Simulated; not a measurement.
# Ga2Ti2Fe4Y2As4Cu2, r2SCAN: a self-consistent calculation at fixed positions

Program: an electronic-structure code (development build), plane waves with its own PAW datasets. The cell is a stack of two films. It was generated, and needn't be a real material.

## Input

Lengths are in Å, energies in eV and positions fractional. Keys for the starting density, mixing and convergence are left out.

```yaml
crystal:
  lattice:
    - [4.001935, 0.033275, 0.024213]
    - [-0.033275, -3.944143, 0.016424]
    - [0.095862, -0.065026, 15.642977]
  atoms:
    - { symbol: Ga, position: [0.996192, 0.734567, 0.147308] }
    - { symbol: Ga, position: [0.525854, 0.234807, 0.340702] }
    - { symbol: Ti, position: [0.520528, 0.232715, 0.143332] }
    - { symbol: Ti, position: [0.016982, 0.721672, 0.345511] }
    - { symbol: Fe, position: [0.997869, 0.221391, 0.04774] }
    - { symbol: Fe, position: [0.522269, 0.73883, 0.243425] }
    - { symbol: Fe, position: [0.494138, 0.750541, 0.04957] }
    - { symbol: Fe, position: [0.994657, 0.235667, 0.244067] }
    - { symbol: "Y", position: [0.305308, 0.062296, 0.602667] }
    - { symbol: "Y", position: [0.786469, 0.576458, 0.904739] }
    - { symbol: As, position: [0.3016, 0.575459, 0.462824] }
    - { symbol: As, position: [0.795383, 0.082358, 0.461812] }
    - { symbol: As, position: [0.800181, 0.565654, 0.658767] }
    - { symbol: As, position: [0.288037, 0.086892, 0.844334] }
    - { symbol: Cu, position: [0.289927, 0.560251, 0.753658] }
    - { symbol: Cu, position: [0.796371, 0.05427, 0.762195] }
kpoints:
  mp_grid: { grid: [5, 5, 2], shift: [0.0, 0.0, 0.0] }
magnetization:
  spin_polarized: false
scf:
  occupations: { method: fermi_dirac }
  lower_state_search: "off"
hamiltonian:
  pseudopotentials: { kind: paw }
  xc: r2scan
basis:
  ecutwfc: 500
```

## Result

- Free energy: -70975.1459 eV per cell, -4435.9466 eV per atom (its zero depends on the PAW datasets)
- Energy extrapolated to zero smearing: -70974.9360 eV per cell
- Valence electrons: 234
- k-points at the start of the run: 26
- Spin: not polarised

Electrons near each atom are the smooth valence density's integral over a sphere (radii in Å: Ga 1.40, Ti 1.40, Fe 1.40, Y 1.40, As 1.40, Cu 1.40). The spheres may overlap, only waves up to 11 Å⁻¹ are summed, and the values aren't ionic charges.

| Atom | Electrons |
|---|---|
| Ga 1 | 12.64 |
| Ga 2 | 12.67 |
| Ti 3 | 11.36 |
| Ti 4 | 11.38 |
| Fe 5 | 15.72 |
| Fe 6 | 16.13 |
| Fe 7 | 15.78 |
| Fe 8 | 16.13 |
| Y 9 | 8.93 |
| Y 10 | 8.97 |
| As 11 | 14.40 |
| As 12 | 14.37 |
| As 13 | 14.38 |
| As 14 | 14.42 |
| Cu 15 | 18.82 |
| Cu 16 | 18.81 |

Long-wave Fourier components of the smooth valence density, as its integral over the cell times exp(-iG·r), in electrons:

| h k l | d, Å | Re | Im |
|---|---|---|---|
| 0 0 1 | 15.642 | 6.56 | -13.4 |
| 0 0 2 | 7.821 | -36.4 | -4.63 |
| 0 0 3 | 5.214 | -8.21 | -36.8 |
| 1 0 0 | 4.001 | 0.59 | 4.18 |
| 0 1 0 | 3.944 | 1.45 | -0.52 |
| 0 0 4 | 3.910 | 23.1 | -10.8 |
| 1 0 1 | 3.888 | 6.03 | 0.07 |
| 1 0 -1 | 3.865 | -2.69 | -1.69 |
| 0 1 1 | 3.832 | 5.37 | -0.17 |
| 0 1 -1 | 3.816 | 4.86 | 1.14 |
| 1 0 2 | 3.580 | 6.17 | -6.63 |
| 1 0 -2 | 3.545 | -8.60 | 1.98 |
| 0 1 2 | 3.533 | 10.3 | 7.41 |
| 0 1 -2 | 3.509 | -6.90 | -7.31 |

This state isn't known to be the ground state.
